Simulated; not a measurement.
# SiCBr6, revPBE0: a self-consistent calculation at fixed positions

Program: an electronic-structure code (development build), plane waves with its own PAW datasets. The system is an isolated atom, molecule or cluster in a periodic box.

## Input

Lengths are in Å, energies in eV and positions fractional. Keys for the starting density, mixing and convergence are left out.

```yaml
crystal:
  lattice:
    - [13.688171, 0.0, 0.0]
    - [0.0, 13.355557, 0.0]
    - [0.0, 0.0, 13.491547]
  atoms:
    - { symbol: Si, position: [0.471867947, 0.511003006, 0.46625991] }
    - { symbol: C, position: [0.558361373, 0.459091208, 0.557214868] }
    - { symbol: Br, position: [0.517358151, 0.679426005, 0.428737875] }
    - { symbol: Br, position: [0.312784242, 0.515694443, 0.524886008] }
    - { symbol: Br, position: [0.477873714, 0.420202528, 0.317342733] }
    - { symbol: Br, position: [0.514009427, 0.320573995, 0.59160808] }
    - { symbol: Br, position: [0.551780567, 0.535619485, 0.682657267] }
    - { symbol: Br, position: [0.687215758, 0.458626847, 0.510565273] }
kpoints:
  mp_grid: { grid: [1, 1, 1], shift: [0, 0, 0] }
magnetization:
  spin_polarized: false
scf:
  occupations: { method: gaussian, width: 0.0439 }
hamiltonian:
  pseudopotentials: { kind: paw }
  xc: revpbe0
basis:
  ecutwfc: 420
```

## Result

- Free energy: -17622.0444 eV per cell, -2202.7555 eV per atom (its zero depends on the PAW datasets)
- Valence electrons: 50
- k-points at the start of the run: 1
- Spin: not polarised

Electrons near each atom are the smooth valence density's integral over a sphere (radii in Å: Si 1.40, C 1.06, Br 1.40). The spheres may overlap, only waves up to 11 Å⁻¹ are summed, and the values aren't ionic charges.

| Atom | Electrons |
|---|---|
| Si 1 | 3.62 |
| C 2 | 3.97 |
| Br 3 | 6.05 |
| Br 4 | 6.07 |
| Br 5 | 6.06 |
| Br 6 | 6.12 |
| Br 7 | 6.14 |
| Br 8 | 6.25 |

Long-wave Fourier components of the smooth valence density, as its integral over the cell times exp(-iG·r), in electrons:

| h k l | d, Å | Re | Im |
|---|---|---|---|
| 1 0 0 | 13.688 | -38.8 | 3.21 |
| 0 0 1 | 13.492 | -37.6 | 2.75 |
| 0 1 0 | 13.356 | -38.6 | -3.47 |
| 1 0 1 | 9.609 | 24.9 | -3.71 |
| 1 0 -1 | 9.609 | 30.4 | -0.79 |
| 1 1 0 | 9.559 | 30.0 | 0.50 |
| 1 -1 0 | 9.559 | 27.0 | -4.94 |
| 0 1 1 | 9.492 | 30.7 | -0.86 |
| 0 1 -1 | 9.492 | 26.8 | 4.73 |
| 1 1 1 | 7.800 | -21.1 | 2.52 |
| 1 1 -1 | 7.800 | -22.2 | -2.24 |
| 1 -1 1 | 7.800 | -13.6 | 3.43 |
| 1 -1 -1 | 7.800 | -22.3 | 1.88 |
| 2 0 0 | 6.844 | 18.9 | -5.53 |

This state isn't known to be the ground state.
